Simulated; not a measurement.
# O4ClBi2DyC, a composed functional: a self-consistent calculation at fixed positions

Program: an electronic-structure code (development build), plane waves with its own PAW datasets. The cell is a crystal's, with a point defect. It was generated, and needn't be a real material.

## Input

Lengths are in Å, energies in eV and positions fractional. Keys for the starting density, mixing and convergence are left out.

```yaml
crystal:
  lattice:
    - [3.811641, 0.004387, 0.000822]
    - [0.004387, 3.809993, -0.001439]
    - [0.001897, -0.003319, 8.756798]
  atoms:
    - { symbol: O, position: [0.484362, 0.028126, 0.839673] }
    - { symbol: O, position: [0.008333, 0.495014, 0.84772] }
    - { symbol: O, position: [0.505849, 0.004436, 0.156845] }
    - { symbol: O, position: [0.995341, 0.500572, 0.161269] }
    - { symbol: Cl, position: [0.004299, 0.998976, 0.502336] }
    - { symbol: Bi, position: [0.50163, 0.494672, 0.721891] }
    - { symbol: Bi, position: [0.500847, 0.498232, 0.282534] }
    - { symbol: Dy, position: [0.99596, 0.991341, 0.003426] }
    - { symbol: C, position: [0.021938, 0.772948, 0.6782] }
kpoints:
  mp_grid: { grid: [5, 5, 2], shift: [0.5, 0.5, 0.0] }
magnetization:
  spin_polarized: false
scf:
  occupations: { method: fermi_dirac, width: 0.089 }
  lower_state_search: standard
hamiltonian:
  pseudopotentials: { kind: paw }
  xc: { exchange: r2scan, correlation: pbesol }
total_charge: 1
basis:
  ecutwfc: 500
```

## Result

- Free energy: -39105.2174 eV per cell, -4345.0242 eV per atom (its zero depends on the PAW datasets)
- Energy extrapolated to zero smearing: -39105.1331 eV per cell
- Valence electrons: 84
- k-points at the start of the run: 26
- Spin: not polarised

Electrons near each atom are the smooth valence density's integral over a sphere (radii in Å: O 0.95, Cl 1.28, Bi 1.40, Dy 1.40, C 1.06). The spheres may overlap, only waves up to 11 Å⁻¹ are summed, and the values aren't ionic charges.

| Atom | Electrons |
|---|---|
| O 1 | 5.74 |
| O 2 | 5.80 |
| O 3 | 5.76 |
| O 4 | 5.76 |
| Cl 5 | 6.41 |
| Bi 6 | 13.00 |
| Bi 7 | 12.72 |
| Dy 8 | 17.77 |
| C 9 | 3.77 |

Long-wave Fourier components of the smooth valence density, as its integral over the cell times exp(-iG·r), in electrons:

| h k l | d, Å | Re | Im |
|---|---|---|---|
| 0 0 1 | 8.757 | 18.2 | 2.98 |
| 0 0 2 | 4.378 | -9.55 | -2.55 |
| 1 0 0 | 3.812 | 2.58 | -0.41 |
| 0 1 0 | 3.810 | 0.06 | 2.00 |
| 1 0 1 | 3.495 | 13.4 | 2.23 |
| 0 1 -1 | 3.495 | 14.3 | -1.19 |
| 1 0 -1 | 3.494 | 11.1 | -1.51 |
| 0 1 1 | 3.493 | 11.5 | -0.81 |
| 0 0 3 | 2.919 | 1.92 | -1.10 |
| 1 0 2 | 2.876 | 28.8 | -1.99 |
| 0 1 -2 | 2.875 | 26.4 | 1.55 |
| 1 0 -2 | 2.874 | 27.4 | 2.83 |
| 0 1 2 | 2.873 | 31.3 | -1.56 |
| 1 1 0 | 2.698 | 12.1 | 3.54 |

This state isn't known to be the ground state.
